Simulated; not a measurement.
# Nb4Ni4Ge4, a composed functional: a self-consistent calculation at fixed positions

Program: an electronic-structure code (development build), plane waves with its own PAW datasets. The cell is strained, with displaced atoms. It was generated, and needn't be a real material.

## Input

Lengths are in Å, energies in eV and positions fractional. Keys for the starting density, mixing and convergence are left out.

```yaml
crystal:
  lattice:
    - [6.514417, 0.009947, -0.001893]
    - [0.00594, 3.886385, 0.002138]
    - [-0.002165, 0.004094, 7.43649]
  atoms:
    - { symbol: Nb, position: [0.007586, 0.266644, 0.674815] }
    - { symbol: Nb, position: [0.469175, 0.791279, 0.155221] }
    - { symbol: Nb, position: [0.52555, 0.224991, 0.820529] }
    - { symbol: Nb, position: [0.978713, 0.776536, 0.305086] }
    - { symbol: Ni, position: [0.140441, 0.204776, 0.063397] }
    - { symbol: Ni, position: [0.366422, 0.728196, 0.563673] }
    - { symbol: Ni, position: [0.663739, 0.256794, 0.427892] }
    - { symbol: Ni, position: [0.829349, 0.729513, 0.913654] }
    - { symbol: Ge, position: [0.271806, 0.279872, 0.379841] }
    - { symbol: Ge, position: [0.212662, 0.751658, 0.872395] }
    - { symbol: Ge, position: [0.796751, 0.274665, 0.104548] }
    - { symbol: Ge, position: [0.713671, 0.734718, 0.596065] }
kpoints:
  mp_grid: { grid: [3, 5, 3], shift: [0.0, 0.0, 0.5] }
magnetization:
  spin_polarized: false
scf:
  occupations: { method: fermi_dirac, width: 0.0269 }
  lower_state_search: "off"
hamiltonian:
  pseudopotentials: { kind: paw }
  xc:
    exchange: { pbe: { weight: 1.0, kappa: 0.53, mu: 0.2156 } }
    correlation: lda
basis:
  ecutwfc: 420
```

## Result

- Free energy: -59109.0597 eV per cell, -4925.7550 eV per atom (its zero depends on the PAW datasets)
- Energy extrapolated to zero smearing: -59109.0471 eV per cell
- Valence electrons: 180
- k-points at the start of the run: 23
- Spin: not polarised

Electrons near each atom are the smooth valence density's integral over a sphere (radii in Å: Nb 1.40, Ni 1.38, Ge 1.40). The spheres may overlap, only waves up to 11 Å⁻¹ are summed, and the values aren't ionic charges.

| Atom | Electrons |
|---|---|
| Nb 1 | 11.16 |
| Nb 2 | 11.16 |
| Nb 3 | 11.16 |
| Nb 4 | 11.23 |
| Ni 5 | 17.97 |
| Ni 6 | 17.86 |
| Ni 7 | 17.84 |
| Ni 8 | 17.90 |
| Ge 9 | 13.30 |
| Ge 10 | 13.37 |
| Ge 11 | 13.48 |
| Ge 12 | 13.52 |

Long-wave Fourier components of the smooth valence density, as the integral over the cell of the density times exp(-iG·r), in electrons:

| h k l | d, Å | Re | Im |
|---|---|---|---|
| 0 0 1 | 7.436 | 0.70 | 1.54 |
| 1 0 0 | 6.514 | 1.07 | 3.88 |
| 1 0 -1 | 4.902 | 26.0 | 0.97 |
| 1 0 1 | 4.899 | 21.7 | -3.65 |
| 0 1 0 | 3.886 | -1.00 | 0.37 |
| 0 0 2 | 3.718 | 24.4 | 1.88 |
| 0 1 1 | 3.446 | -17.0 | -4.64 |
| 0 1 -1 | 3.443 | 31.5 | 2.88 |
| 1 1 0 | 3.342 | 1.46 | -9.94 |
| 1 -1 0 | 3.333 | -0.05 | 0.99 |
| 2 0 0 | 3.257 | -26.8 | 0.59 |
| 1 0 -2 | 3.230 | -3.99 | 2.59 |
| 1 0 2 | 3.228 | -5.19 | 3.88 |
| 1 1 1 | 3.049 | -12.0 | -9.46 |

This state isn't known to be the ground state. Spin polarisation was switched off, and a magnetic state may lie much lower.
